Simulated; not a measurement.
# O8S2Li2K2, PBE: a self-consistent calculation at fixed positions

Program: an electronic-structure code (development build), plane waves with its own PAW datasets. The cell is disordered. It was generated, and needn't be a real material.

## Input

Lengths are in Å, energies in eV and positions fractional. Keys for the starting density, mixing and convergence are left out.

```yaml
crystal:
  lattice:
    - [6.045464, -0.63436, -1.878065]
    - [-1.25828, 6.015634, -0.807181]
    - [0.238236, -0.389634, 5.777676]
  atoms:
    - { symbol: O, position: [0.88816, 0.244955, 0.912647] }
    - { symbol: O, position: [0.070748, 0.982112, 0.307402] }
    - { symbol: O, position: [0.589005, 0.74106, 0.000146] }
    - { symbol: O, position: [0.192975, 0.257222, 0.24004] }
    - { symbol: O, position: [0.722801, 0.537955, 0.727022] }
    - { symbol: O, position: [0.104883, 0.475646, 0.435169] }
    - { symbol: S, position: [0.956592, 0.586794, 0.131357] }
    - { symbol: S, position: [0.295237, 0.847874, 0.962509] }
    - { symbol: Li, position: [0.972583, 0.768197, 0.56947] }
    - { symbol: Li, position: [0.52435, 0.55212, 0.350268] }
    - { symbol: K, position: [0.320315, 0.282238, 0.775151] }
    - { symbol: K, position: [0.716554, 0.130173, 0.400567] }
    - { symbol: O, position: [0.4221, 0.708085, 0.676804] }
    - { symbol: O, position: [0.304231, 0.786448, 0.309373] }
kpoints:
  mp_grid: { grid: [3, 3, 4], shift: [0.5, 0.0, 0.0] }
magnetization:
  spin_polarized: false
scf:
  occupations: { method: fermi_dirac }
  lower_state_search: "off"
hamiltonian:
  pseudopotentials: { kind: paw }
  xc: pbe
basis:
  ecutwfc: 420
```

## Result

- Free energy: -9806.9285 eV per cell, -700.4949 eV per atom (its zero depends on the PAW datasets)
- Energy extrapolated to zero smearing: -9806.7615 eV per cell
- Valence electrons: 84
- k-points at the start of the run: 19
- Spin: not polarised

Electrons near each atom are the smooth valence density's integral over a sphere (radii in Å: O 0.95, S 1.32, Li 1.40, K 1.40). The spheres may overlap, only waves up to 11 Å⁻¹ are summed, and the values aren't ionic charges.

| Atom | Electrons |
|---|---|
| O 1 | 5.31 |
| O 2 | 5.33 |
| O 3 | 5.32 |
| O 4 | 5.25 |
| O 5 | 5.35 |
| O 6 | 5.35 |
| S 7 | 4.91 |
| S 8 | 5.06 |
| Li 9 | 2.64 |
| Li 10 | 2.60 |
| K 11 | 7.87 |
| K 12 | 7.88 |
| O 13 | 5.29 |
| O 14 | 5.38 |

Long-wave Fourier components of the smooth valence density, as the integral over the cell of the density times exp(-iG·r), in electrons:

| h k l | d, Å | Re | Im |
|---|---|---|---|
| 1 0 0 | 5.842 | 1.68 | -8.59 |
| 0 1 0 | 5.754 | -5.62 | 2.98 |
| 0 0 1 | 5.383 | -2.41 | -4.62 |
| 1 -1 0 | 4.965 | -2.19 | 8.32 |
| 1 0 -1 | 4.784 | 4.05 | 13.2 |
| 0 1 -1 | 4.642 | -0.02 | 11.3 |
| 1 -1 -1 | 3.694 | 0.38 | -5.36 |
| 1 1 -1 | 3.663 | -9.42 | -9.23 |
| 1 -1 1 | 3.607 | 5.47 | 4.68 |
| 1 1 0 | 3.571 | 2.96 | -11.7 |
| 0 1 1 | 3.471 | 1.57 | -7.90 |
| 1 0 1 | 3.452 | -8.24 | -7.73 |
| 2 -1 0 | 3.022 | -2.20 | -10.3 |
| 2 0 -1 | 2.995 | 15.0 | 7.77 |

This state isn't known to be the ground state.
